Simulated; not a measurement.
# Fe2In4Se8, PBE: a self-consistent calculation at fixed positions

Program: an electronic-structure code (development build), plane waves with its own PAW datasets. The cell is a known structure type with other elements put in, then strained and with its atoms displaced. It was generated, and needn't be a real material.

## Input

Lengths are in Å, energies in eV and positions fractional. Keys for the starting density, mixing and convergence are left out.

```yaml
crystal:
  lattice:
    - [0.199784, 5.414819, 5.558982]
    - [5.800634, 0.065961, 5.692805]
    - [5.637521, 5.385529, 0.229074]
  atoms:
    - { symbol: Fe, position: [0.99457, 0.025809, 0.999154] }
    - { symbol: Fe, position: [0.22216, 0.270714, 0.252097] }
    - { symbol: In, position: [0.608924, 0.647855, 0.617066] }
    - { symbol: In, position: [0.120549, 0.619006, 0.627218] }
    - { symbol: In, position: [0.608323, 0.632303, 0.12464] }
    - { symbol: In, position: [0.624498, 0.121829, 0.624914] }
    - { symbol: Se, position: [0.385117, 0.398405, 0.375918] }
    - { symbol: Se, position: [0.365232, 0.908873, 0.864421] }
    - { symbol: Se, position: [0.399453, 0.374092, 0.82439] }
    - { symbol: Se, position: [0.860951, 0.384617, 0.873978] }
    - { symbol: Se, position: [0.840421, 0.396719, 0.383895] }
    - { symbol: Se, position: [0.870645, 0.876429, 0.862401] }
    - { symbol: Se, position: [0.392372, 0.835447, 0.384966] }
    - { symbol: Se, position: [0.85801, 0.874045, 0.41315] }
kpoints:
  mp_grid: { grid: [3, 3, 3], shift: [0.5, 0.5, 0.0] }
magnetization:
  spin_polarized: false
scf:
  occupations: { method: fermi_dirac }
  lower_state_search: "off"
hamiltonian:
  pseudopotentials: { kind: paw }
  xc: pbe
basis:
  ecutwfc: 420
```

## Result

- Free energy: -75104.7330 eV per cell, -5364.6238 eV per atom (its zero depends on the PAW datasets)
- Energy extrapolated to zero smearing: -75104.4326 eV per cell
- Valence electrons: 212
- k-points at the start of the run: 14
- Spin: not polarised

Electrons near each atom are the smooth valence density's integral over a sphere (radii in Å: Fe 1.40, In 1.40, Se 1.40). The spheres may overlap, only waves up to 11 Å⁻¹ are summed, and the values aren't ionic charges.

| Atom | Electrons |
|---|---|
| Fe 1 | 15.48 |
| Fe 2 | 15.14 |
| In 3 | 11.57 |
| In 4 | 11.60 |
| In 5 | 11.59 |
| In 6 | 11.67 |
| Se 7 | 15.15 |
| Se 8 | 15.13 |
| Se 9 | 15.12 |
| Se 10 | 15.10 |
| Se 11 | 15.12 |
| Se 12 | 15.03 |
| Se 13 | 15.16 |
| Se 14 | 15.13 |

Long-wave Fourier components of the smooth valence density, as its integral over the cell times exp(-iG·r), in electrons:

| h k l | d, Å | Re | Im |
|---|---|---|---|
| 1 1 1 | 6.532 | -8.76 | -11.7 |
| 0 1 0 | 6.426 | -5.94 | 3.66 |
| 1 0 0 | 6.233 | -7.19 | 7.38 |
| 0 0 1 | 6.186 | -10.2 | 9.11 |
| 0 1 1 | 5.610 | 8.48 | 0.65 |
| 1 1 0 | 5.502 | 3.67 | -2.67 |
| 1 0 1 | 5.367 | 5.55 | -1.40 |
| 1 2 1 | 4.062 | 26.1 | -7.96 |
| 1 1 2 | 3.889 | 28.4 | -2.56 |
| 2 1 1 | 3.875 | 26.1 | 1.80 |
| 1 -1 0 | 3.867 | 26.3 | 5.78 |
| 0 1 -1 | 3.809 | 26.0 | -14.1 |
| 1 0 -1 | 3.806 | 27.7 | -0.85 |
| 1 2 2 | 3.436 | 16.0 | -24.9 |

This state isn't known to be the ground state.
